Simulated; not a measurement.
# Mo4B2, RPBE with spin-orbit coupling: a self-consistent calculation at fixed positions

Program: an electronic-structure code (development build), plane waves with its own PAW datasets. The cell matches entry 1511240 of the Crystallography Open Database, at 0.986 times its volume per atom.

## Input

Lengths are in Å, energies in eV and positions fractional. Keys for the starting density, mixing and convergence are left out.

```yaml
crystal:
  lattice:
    - [-2.76075366, 2.76075366, 2.35861035]
    - [2.76075366, -2.76075366, 2.35861035]
    - [2.76075366, 2.76075366, -2.35861035]
  atoms:
    - { symbol: Mo, position: [0.6697, 0.1697, 0.8394], spin: 2, spin_axis: [0.60524, 0.60524, -0.51708] }
    - { symbol: Mo, position: [0.1697, 0.3303, 0.5], spin: 2, spin_axis: [0.60524, 0.60524, -0.51708] }
    - { symbol: Mo, position: [0.3303, 0.8303, 0.1606], spin: 2, spin_axis: [0.60524, 0.60524, -0.51708] }
    - { symbol: Mo, position: [0.8303, 0.6697, 0.5], spin: 2, spin_axis: [0.60524, 0.60524, -0.51708] }
    - { symbol: B, position: [0.25, 0.25, 0.0] }
    - { symbol: B, position: [0.75, 0.75, 0.0] }
kpoints:
  mp_grid: { grid: [5, 5, 5], shift: [0.0, 0.0, 0.0] }
magnetization:
  noncollinear: true
  spin_orbit: true
scf:
  occupations: { method: fermi_dirac }
hamiltonian:
  pseudopotentials: { kind: paw_fr }
  xc: rpbe
basis:
  ecutwfc: 420
```

## Result

- Free energy: -20172.7339 eV per cell, -3362.1223 eV per atom (its zero depends on the PAW datasets)
- Energy extrapolated to zero smearing: -20172.6738 eV per cell
- Valence electrons: 62
- k-points at the start of the run: 39
- Spin: spinor wavefunctions, with every site's spin moment under 0.01 μB

Electrons near each atom are the smooth valence density's integral over a sphere (radii in Å: Mo 1.40, B 1.15). The spheres may overlap, only waves up to 11 Å⁻¹ are summed, and the values aren't ionic charges.

| Atom | Electrons |
|---|---|
| Mo 1 | 13.02 |
| Mo 2 | 13.02 |
| Mo 3 | 13.02 |
| Mo 4 | 13.02 |
| B 5 | 3.08 |
| B 6 | 3.08 |

Long-wave Fourier components of the smooth valence density, as its integral over the cell times exp(-iG·r), in electrons:

| h k l | d, Å | Re | Im |
|---|---|---|---|
| 1 -1 0 | 3.904 | -5.30 | 0.00 |
| 0 0 1 | 3.904 | -5.30 | 0.00 |
| 1 -1 -1 | 2.761 | -12.6 | 0.00 |
| 1 -1 1 | 2.761 | -12.6 | 0.00 |
| 1 1 -1 | 2.359 | 21.0 | 0.00 |
| 0 1 1 | 2.188 | 14.9 | 0.00 |
| 1 0 1 | 2.188 | -14.9 | 0.00 |
| 1 0 -2 | 2.188 | 14.9 | 0.00 |
| 1 -2 0 | 2.188 | -14.9 | 0.00 |
| 1 -2 1 | 2.188 | 14.9 | 0.00 |
| 2 -1 0 | 2.188 | 14.9 | 0.00 |
| 2 -1 -1 | 2.188 | -14.9 | 0.00 |
| 0 1 -2 | 2.188 | -14.9 | 0.00 |
| 0 2 -1 | 2.019 | -5.20 | 0.00 |

This state isn't known to be the ground state.
